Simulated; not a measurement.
# Pd2NdB2, a composed functional: a self-consistent calculation at fixed positions

Program: an electronic-structure code (development build), plane waves with its own PAW datasets. The cell is a known structure type with other elements put in, then strained and with its atoms displaced. It was generated, and needn't be a real material.

## Input

Lengths are in Å, energies in eV and positions fractional. Keys for the starting density, mixing and convergence are left out.

```yaml
crystal:
  lattice:
    - [0.098479, 3.86955, -0.012365]
    - [3.897807, 0.098479, -0.007896]
    - [2.007434, 1.998564, -4.667948]
  atoms:
    - { symbol: Pd, position: [0.743771, 0.25492, 0.486572] }
    - { symbol: Pd, position: [0.220433, 0.739037, 0.513407] }
    - { symbol: Nd, position: [0.983627, 0.978446, 0.995748] }
    - { symbol: B, position: [0.375922, 0.375426, 0.223048] }
    - { symbol: B, position: [0.627445, 0.649384, 0.746183] }
kpoints:
  mp_grid: { grid: [5, 5, 4], shift: [0.0, 0.5, 0.0] }
magnetization:
  spin_polarized: false
scf:
  occupations: { method: fermi_dirac }
  lower_state_search: "off"
hamiltonian:
  pseudopotentials: { kind: paw }
  xc:
    exchange: { pbe: { weight: 1.0, kappa: 1.106, mu: 0.2674 } }
    correlation: pbesol
basis:
  ecutwfc: 420
```

## Result

- Free energy: -21764.2089 eV per cell, -4352.8418 eV per atom (its zero depends on the PAW datasets)
- Energy extrapolated to zero smearing: -21763.9398 eV per cell
- Valence electrons: 56
- k-points at the start of the run: 51
- Spin: not polarised

Electrons near each atom are the smooth valence density's integral over a sphere (radii in Å: Pd 1.40, Nd 1.40, B 1.15). The spheres may overlap, only waves up to 11 Å⁻¹ are summed, and the values aren't ionic charges.

| Atom | Electrons |
|---|---|
| Pd 1 | 17.64 |
| Pd 2 | 17.65 |
| Nd 3 | 11.62 |
| B 4 | 2.63 |
| B 5 | 2.75 |

Long-wave Fourier components of the smooth valence density, as its integral over the cell times exp(-iG·r), in electrons:

| h k l | d, Å | Re | Im |
|---|---|---|---|
| 0 0 1 | 4.658 | -19.4 | 0.30 |
| 0 1 1 | 3.598 | 4.18 | 1.25 |
| 0 1 0 | 3.588 | 4.34 | 1.25 |
| 1 0 1 | 3.578 | 5.57 | 0.85 |
| 1 0 0 | 3.563 | 7.40 | 1.06 |
| 1 1 1 | 2.816 | -13.7 | -1.32 |
| 1 -1 0 | 2.676 | -13.3 | -2.00 |
| 0 1 2 | 2.432 | 7.86 | 1.05 |
| 1 0 2 | 2.428 | 3.88 | 0.72 |
| 0 1 -1 | 2.423 | 8.46 | 0.36 |
| 1 1 2 | 2.417 | 23.7 | 3.88 |
| 1 0 -1 | 2.414 | 2.83 | -0.10 |
| 1 1 0 | 2.402 | 22.9 | 3.56 |
| 0 0 2 | 2.329 | 20.6 | -0.09 |

This state isn't known to be the ground state.
